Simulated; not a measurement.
# Pt2Rh2, PBEsol: a self-consistent calculation at fixed positions

Program: an electronic-structure code (development build), plane waves with its own PAW datasets. The cell is a known structure type with other elements put in, at an estimated volume. It was generated, and needn't be a real material.

## Input

Lengths are in Å, energies in eV and positions fractional. Keys for the starting density, mixing and convergence are left out.

```yaml
crystal:
  lattice:
    - [3.14541186, 0.0, 0.0]
    - [1.57270543, -4.65779465, 0.0]
    - [0.0, 0.0, -3.94684499]
  atoms:
    - { symbol: Pt, position: [0.135, 0.73, 0.75] }
    - { symbol: Pt, position: [0.865, 0.27, 0.25] }
    - { symbol: Rh, position: [0.435, 0.13, 0.75] }
    - { symbol: Rh, position: [0.565, 0.87, 0.25] }
kpoints:
  mp_grid: { grid: [6, 4, 5], shift: [0.0, 0.0, 0.0] }
magnetization:
  spin_polarized: false
scf:
  occupations: { method: fermi_dirac, width: 0.0169 }
  lower_state_search: "off"
hamiltonian:
  pseudopotentials: { kind: paw }
  xc: pbesol
basis:
  ecutwfc: 420
```

## Result

- Free energy: -37442.0591 eV per cell, -9360.5148 eV per atom (its zero depends on the PAW datasets)
- Energy extrapolated to zero smearing: -37442.0566 eV per cell
- Valence electrons: 70
- k-points at the start of the run: 42
- Spin: not polarised

Electrons near each atom are the smooth valence density's integral over a sphere (radii in Å: Pt 1.40, Rh 1.40). The spheres may overlap, only waves up to 11 Å⁻¹ are summed, and the values aren't ionic charges.

| Atom | Electrons |
|---|---|
| Pt 1 | 17.24 |
| Pt 2 | 17.24 |
| Rh 3 | 17.02 |
| Rh 4 | 17.02 |

Long-wave Fourier components of the smooth valence density, as its integral over the cell times exp(-iG·r), in electrons:

| h k l | d, Å | Re | Im |
|---|---|---|---|
| 0 1 0 | 4.658 | 15.3 | 0.00 |
| 0 1 1 | 3.011 | -5.97 | 0.00 |
| 0 1 -1 | 3.011 | 5.97 | 0.00 |
| 1 0 0 | 2.980 | -5.20 | 0.00 |
| 1 1 0 | 2.980 | -5.20 | 0.00 |
| 1 0 1 | 2.378 | 19.1 | 0.00 |
| 1 0 -1 | 2.378 | -19.1 | 0.00 |
| 1 1 1 | 2.378 | -19.1 | 0.00 |
| 1 1 -1 | 2.378 | 19.1 | 0.00 |
| 0 2 0 | 2.329 | -16.6 | 0.00 |
| 1 2 0 | 2.210 | -17.6 | 0.00 |
| 1 -1 0 | 2.210 | -17.6 | 0.00 |
| 0 2 1 | 2.006 | 16.4 | 0.00 |
| 0 2 -1 | 2.006 | -16.4 | 0.00 |

This state isn't known to be the ground state.
